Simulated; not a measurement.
# RhTi, a composed functional: a self-consistent calculation at fixed positions

Program: an electronic-structure code (development build), plane waves with its own PAW datasets. The cell is a known structure type with other elements put in, then strained and with its atoms displaced. It was generated, and needn't be a real material.

## Input

Lengths are in Å, energies in eV and positions fractional. Keys for the starting density, mixing and convergence are left out.

```yaml
crystal:
  lattice:
    - [2.91067, 0.013045, 0.006972]
    - [0.013045, 2.895545, 0.026524]
    - [0.008214, 0.031248, 3.380473]
  atoms:
    - { symbol: Rh, position: [0.983345, 0.982962, 0.983473] }
    - { symbol: Ti, position: [0.44169, 0.487452, 0.45294] }
kpoints:
  mp_grid: { grid: [6, 6, 5], shift: [0.0, 0.0, 0.0] }
magnetization:
  spin_polarized: false
scf:
  occupations: { method: fermi_dirac, width: 0.012 }
  lower_state_search: "off"
hamiltonian:
  pseudopotentials: { kind: paw }
  xc: { exchange: b88, correlation: lyp }
basis:
  ecutwfc: 420
```

## Result

- Free energy: -8924.3145 eV per cell, -4462.1573 eV per atom (its zero depends on the PAW datasets)
- Energy extrapolated to zero smearing: -8924.3141 eV per cell
- Valence electrons: 29
- k-points at the start of the run: 92
- Spin: not polarised

Electrons near each atom are the smooth valence density's integral over a sphere (radii in Å: Rh 1.40, Ti 1.40). The spheres may overlap, only waves up to 11 Å⁻¹ are summed, and the values aren't ionic charges.

| Atom | Electrons |
|---|---|
| Rh 1 | 16.57 |
| Ti 2 | 11.25 |

Long-wave Fourier components of the smooth valence density, as its integral over the cell times exp(-iG·r), in electrons:

| h k l | d, Å | Re | Im |
|---|---|---|---|
| 0 0 1 | 3.380 | 4.03 | -1.13 |
| 1 0 0 | 2.911 | 3.77 | -1.49 |
| 0 1 0 | 2.895 | 3.29 | 0.56 |
| 0 1 1 | 2.219 | 12.6 | 3.61 |
| 1 0 1 | 2.211 | 11.8 | 4.93 |
| 1 0 -1 | 2.200 | 13.0 | 0.39 |
| 0 1 -1 | 2.179 | 12.7 | -1.12 |
| 1 1 0 | 2.062 | 11.4 | 3.62 |
| 1 -1 0 | 2.043 | 11.6 | 1.38 |
| 1 1 1 | 1.773 | 2.10 | -1.08 |
| 1 -1 -1 | 1.756 | 1.24 | -0.53 |
| 1 1 -1 | 1.748 | 1.26 | -0.03 |
| 1 -1 1 | 1.741 | 1.85 | -1.65 |
| 0 0 2 | 1.690 | 7.85 | 3.08 |

This state isn't known to be the ground state.
